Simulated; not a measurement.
# Cs4Ge2As4, a composed functional: a self-consistent calculation at fixed positions

Program: an electronic-structure code (development build), plane waves with its own PAW datasets. The cell is a known structure type with other elements put in, at an estimated volume, with no exact symmetry. It was generated, and needn't be a real material.

## Input

Lengths are in Å, energies in eV and positions fractional. Keys for the starting density, mixing and convergence are left out.

```yaml
crystal:
  lattice:
    - [-0.03935646, 0.00860194, 6.78514727]
    - [7.08732608, -3.78122755, 3.34630807]
    - [7.10507993, 3.74028242, -3.42927161]
  atoms:
    - { symbol: Cs, position: [0.346315, 0.010739, 0.698731] }
    - { symbol: Cs, position: [0.661327, 0.997573, 0.313474] }
    - { symbol: Cs, position: [0.155435, 0.702602, 0.018678] }
    - { symbol: Cs, position: [0.834626, 0.312233, 0.982077] }
    - { symbol: Ge, position: [0.252334, 0.514573, 0.49029] }
    - { symbol: Ge, position: [0.75814, 0.504107, 0.497979] }
    - { symbol: As, position: [0.336469, 0.773749, 0.42783] }
    - { symbol: As, position: [0.671477, 0.236261, 0.566916] }
    - { symbol: As, position: [0.15437, 0.431906, 0.779906] }
    - { symbol: As, position: [0.831824, 0.572038, 0.233539] }
kpoints:
  mp_grid: { grid: [4, 3, 3], shift: [0.5, 0.0, 0.5] }
magnetization:
  spin_polarized: false
scf:
  occupations: { method: cold, width: 0.0614 }
  lower_state_search: "off"
hamiltonian:
  pseudopotentials: { kind: paw }
  xc: { exchange: { rpw86: 0.83, slater: 0.17 }, correlation: vwn5 }
basis:
  ecutwfc: 420
```

## Result

- Free energy: -51245.0495 eV per cell, -5124.5050 eV per atom (its zero depends on the PAW datasets)
- Energy extrapolated to zero smearing: -51245.0495 eV per cell
- Valence electrons: 124
- k-points at the start of the run: 18
- Spin: not polarised

Electrons near each atom are the smooth valence density's integral over a sphere (radii in Å: Cs 1.40, Ge 1.40, As 1.40). The spheres may overlap, only waves up to 11 Å⁻¹ are summed, and the values aren't ionic charges.

| Atom | Electrons |
|---|---|
| Cs 1 | 6.71 |
| Cs 2 | 6.70 |
| Cs 3 | 6.70 |
| Cs 4 | 6.71 |
| Ge 5 | 12.87 |
| Ge 6 | 12.97 |
| As 7 | 14.10 |
| As 8 | 14.08 |
| As 9 | 14.01 |
| As 10 | 14.09 |

Long-wave Fourier components of the smooth valence density, as its integral over the cell times exp(-iG·r), in electrons:

| h k l | d, Å | Re | Im |
|---|---|---|---|
| 0 1 1 | 7.096 | 35.0 | -0.72 |
| 0 1 0 | 6.668 | -38.0 | 1.54 |
| 0 0 1 | 6.636 | -37.5 | -1.34 |
| 1 0 -1 | 6.149 | 2.18 | -2.55 |
| 1 1 0 | 6.094 | -0.20 | -1.69 |
| 1 0 0 | 5.047 | 1.12 | 1.23 |
| 1 1 -1 | 5.034 | -2.92 | 1.79 |
| 1 -1 -1 | 4.137 | 24.9 | 1.13 |
| 1 0 -2 | 4.115 | -26.2 | -0.14 |
| 1 2 0 | 4.097 | 24.2 | 0.15 |
| 1 1 1 | 4.089 | -23.3 | 0.14 |
| 0 2 1 | 4.016 | -24.8 | 2.73 |
| 0 1 2 | 3.995 | -23.0 | -1.84 |
| 1 -1 -2 | 3.902 | 2.75 | 1.49 |

This state isn't known to be the ground state.
